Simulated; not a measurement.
# Al2V4O8N2F6H6Ga2, a composed functional: a self-consistent calculation at fixed positions

Program: an electronic-structure code (development build), plane waves with its own PAW datasets. The cell is a stack of two films. It was generated, and needn't be a real material.

## Input

Lengths are in Å, energies in eV and positions fractional. Keys for the starting density, mixing and convergence are left out.

```yaml
crystal:
  lattice:
    - [8.856351, -0.023988, -0.023013]
    - [-1.781901, -5.395267, 0.033187]
    - [-0.016803, -0.034064, 6.590353]
  atoms:
    - { symbol: Al, position: [0.854806, 0.928983, 0.109981] }
    - { symbol: Al, position: [0.214058, 0.110738, 0.225256] }
    - { symbol: V, position: [0.76234, 0.381495, 0.384415], spin: -3.0 }
    - { symbol: V, position: [0.538102, 0.020012, 0.164164], spin: 3.0 }
    - { symbol: V, position: [0.531691, 0.510624, 0.165708], spin: 3.0 }
    - { symbol: V, position: [0.03409, 0.519093, 0.165353], spin: -3.0 }
    - { symbol: O, position: [0.400653, 0.199728, 0.279519] }
    - { symbol: O, position: [0.898812, 0.202658, 0.282037] }
    - { symbol: O, position: [0.170345, 0.335171, 0.054876] }
    - { symbol: O, position: [0.399021, 0.694662, 0.277516] }
    - { symbol: O, position: [0.170893, 0.829601, 0.055245] }
    - { symbol: O, position: [0.66612, 0.830495, 0.0508] }
    - { symbol: O, position: [0.67093, 0.331997, 0.058268] }
    - { symbol: O, position: [0.896064, 0.695761, 0.27731] }
    - { symbol: "N", position: [0.999397, 0.181868, 0.943913] }
    - { symbol: "N", position: [0.482797, 0.183146, 0.96044] }
    - { symbol: F, position: [0.812699, 0.513827, 0.784468] }
    - { symbol: F, position: [0.33657, 0.531207, 0.758344] }
    - { symbol: F, position: [0.440964, 0.996643, 0.630424] }
    - { symbol: F, position: [0.661775, 0.86222, 0.86673] }
    - { symbol: H, position: [0.628655, 0.475424, 0.592924] }
    - { symbol: H, position: [0.45802, 0.31426, 0.884697] }
    - { symbol: H, position: [0.162251, 0.491984, 0.56307] }
    - { symbol: H, position: [0.920617, 0.296082, 0.908508] }
    - { symbol: Ga, position: [0.909656, 0.85558, 0.867137] }
    - { symbol: Ga, position: [0.40655, 0.857244, 0.860898] }
    - { symbol: H, position: [0.108426, 0.27673, 0.875573] }
    - { symbol: H, position: [0.962836, 0.449022, 0.581268] }
    - { symbol: F, position: [0.15396, 0.831205, 0.857419] }
    - { symbol: F, position: [0.933308, 0.964313, 0.62308] }
kpoints:
  mp_grid: { grid: [2, 4, 3], shift: [0.0, 0.0, 0.0] }
magnetization:
  spin_polarized: true
scf:
  occupations: { method: fermi_dirac }
  lower_state_search: "off"
hamiltonian:
  pseudopotentials: { kind: paw }
  xc: { exchange: r2scan, correlation: pbesol }
basis:
  ecutwfc: 500
```

## Result

- Free energy: -30627.5650 eV per cell, -1020.9188 eV per atom (its zero depends on the PAW datasets)
- Valence electrons: 190
- Spin: collinear
- Total spin moment of the cell: about -3.2 μB

Electrons near each atom are the smooth valence density's integral over a sphere (radii in Å: Al 1.40, V 1.40, O 0.95, N 1.02, F 0.96, H 0.66, Ga 1.40). The spheres may overlap, only waves up to 11 Å⁻¹ are summed, and the values aren't ionic charges. The spin moments are the program's own, from other spheres that don't overlap.

| Atom | Electrons | Spin moment, μB |
|---|---|---|
| Al 1 | 5.27 | 0.00 |
| Al 2 | 3.69 | -0.03 |
| V 3 | 12.32 | -1.53 |
| V 4 | 13.55 | 0.81 |
| V 5 | 12.84 | 1.36 |
| V 6 | 12.73 | -1.76 |
| O 7 | 5.95 | -0.02 |
| O 8 | 5.82 | -0.01 |
| O 9 | 5.85 | -0.24 |
| O 10 | 5.62 | -0.12 |
| O 11 | 6.07 | -0.03 |
| O 12 | 6.49 | 0.00 |
| O 13 | 5.74 | -0.14 |
| O 14 | 5.81 | 0.05 |
| N 15 | 5.48 | -0.07 |
| N 16 | 5.38 | -0.10 |
| F 17 | 6.72 | 0.04 |
| F 18 | 6.71 | -0.01 |
| F 19 | 6.83 | -0.01 |
| F 20 | 7.18 | 0.03 |
| H 21 | 0.58 | 0.10 |
| H 22 | 1.03 | 0.00 |
| H 23 | 0.44 | -0.13 |
| H 24 | 0.80 | 0.00 |
| Ga 25 | 13.83 | 0.02 |
| Ga 26 | 13.39 | -0.01 |
| H 27 | 0.95 | 0.00 |
| H 28 | 0.49 | 0.04 |
| F 29 | 6.98 | -0.07 |
| F 30 | 6.82 | -0.02 |

Long-wave Fourier components of the smooth valence density, as its integral over the cell times exp(-iG·r), in electrons:

| h k l | d, Å | Re | Im |
|---|---|---|---|
| 1 0 0 | 8.417 | -8.41 | 14.4 |
| 0 0 1 | 6.590 | 52.2 | -14.6 |
| 0 1 0 | 5.400 | 4.47 | 13.4 |
| 1 -1 0 | 5.366 | -16.7 | -7.42 |
| 1 0 -1 | 5.193 | -13.6 | -13.3 |
| 1 0 1 | 5.185 | 3.76 | 1.93 |
| 2 0 0 | 4.208 | 26.3 | 19.8 |
| 0 1 1 | 4.198 | -14.6 | 37.4 |
| 1 -1 -1 | 4.185 | 5.40 | -6.02 |
| 0 1 -1 | 4.155 | 32.2 | -10.0 |
| 1 -1 1 | 4.138 | -2.91 | 17.2 |
| 1 1 0 | 4.013 | -3.51 | -2.43 |
| 2 -1 0 | 3.972 | 25.2 | 7.08 |
| 2 0 -1 | 3.550 | 27.7 | -10.4 |

This state isn't known to be the ground state.
